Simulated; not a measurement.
# Se6Al4, Hartree-Fock: a self-consistent calculation at fixed positions

Program: an electronic-structure code (development build), plane waves with its own PAW datasets. The cell matches entry 2310488 of the Crystallography Open Database, at 1.003 times its volume per atom.

## Input

Lengths are in Å, energies in eV and positions fractional. Keys for the starting density, mixing and convergence are left out.

```yaml
crystal:
  lattice:
    - [0.0, 6.737269, 0.0]
    - [5.846307, -3.368634, 0.0]
    - [3.785104, 0.0, -6.27465]
  atoms:
    - { symbol: Se, position: [0.75, 0.3334, 0.0] }
    - { symbol: Se, position: [0.5834, 0.3334, 0.5] }
    - { symbol: Se, position: [0.0833, 0.0, 0.0] }
    - { symbol: Se, position: [0.9167, 0.0, 0.5] }
    - { symbol: Se, position: [0.4166, 0.6666, 0.0] }
    - { symbol: Se, position: [0.25, 0.6666, 0.5] }
    - { symbol: Al, position: [0.4583, 0.0832, 0.875] }
    - { symbol: Al, position: [0.6249, 0.0832, 0.375] }
    - { symbol: Al, position: [0.125, 0.4166, 0.875] }
    - { symbol: Al, position: [0.2916, 0.4166, 0.375] }
kpoints:
  mp_grid: { grid: [2, 2, 2], shift: [0, 0, 0] }
magnetization:
  spin_polarized: false
scf:
  occupations: { method: fermi_dirac, width: 0.0136 }
hamiltonian:
  pseudopotentials: { kind: paw }
  xc: hf
basis:
  ecutwfc: 420
```

## Result

The hybrid ran on the mesh above. Its free energy and density were then corrected to a 3×4×3 mesh, by adding the change that a PBE run showed between the two meshes.

- Free energy: -34694.9938 eV per cell, -3469.4994 eV per atom (its zero depends on the PAW datasets)
- Valence electrons: 108
- k-points at the start of the run: 6
- Spin: not polarised

Electrons near each atom are the smooth valence density's integral over a sphere (radii in Å: Se 1.40, Al 1.40). The spheres may overlap, only waves up to 11 Å⁻¹ are summed, and the values aren't ionic charges.

| Atom | Electrons |
|---|---|
| Se 1 | 15.30 |
| Se 2 | 15.30 |
| Se 3 | 15.16 |
| Se 4 | 15.16 |
| Se 5 | 15.30 |
| Se 6 | 15.30 |
| Al 7 | 2.27 |
| Al 8 | 2.27 |
| Al 9 | 2.26 |
| Al 10 | 2.26 |

Long-wave Fourier components of the smooth valence density, as its integral over the cell times exp(-iG·r), in electrons:

| h k l | d, Å | Re | Im |
|---|---|---|---|
| 1 0 0 | 5.590 | -1.67 | -2.03 |
| 1 -1 0 | 5.590 | -1.67 | 2.03 |
| 0 1 0 | 5.006 | 0.34 | -2.92 |
| 1 0 1 | 4.941 | 1.39 | -0.23 |
| 1 -1 -1 | 4.941 | -1.39 | -0.23 |
| 1 0 -1 | 3.680 | -0.06 | -0.79 |
| 1 -1 1 | 3.680 | 0.06 | -0.79 |
| 0 1 2 | 3.634 | 1.52 | -0.01 |
| 1 1 1 | 3.373 | -0.02 | -36.7 |
| 1 -2 -1 | 3.373 | 0.02 | -36.7 |
| 2 -1 0 | 3.369 | 36.6 | 0.00 |
| 1 0 2 | 3.151 | 0.39 | -0.52 |
| 1 -1 -2 | 3.151 | 0.39 | 0.52 |
| 0 0 2 | 3.137 | 67.7 | 2.20 |

This state isn't known to be the ground state.
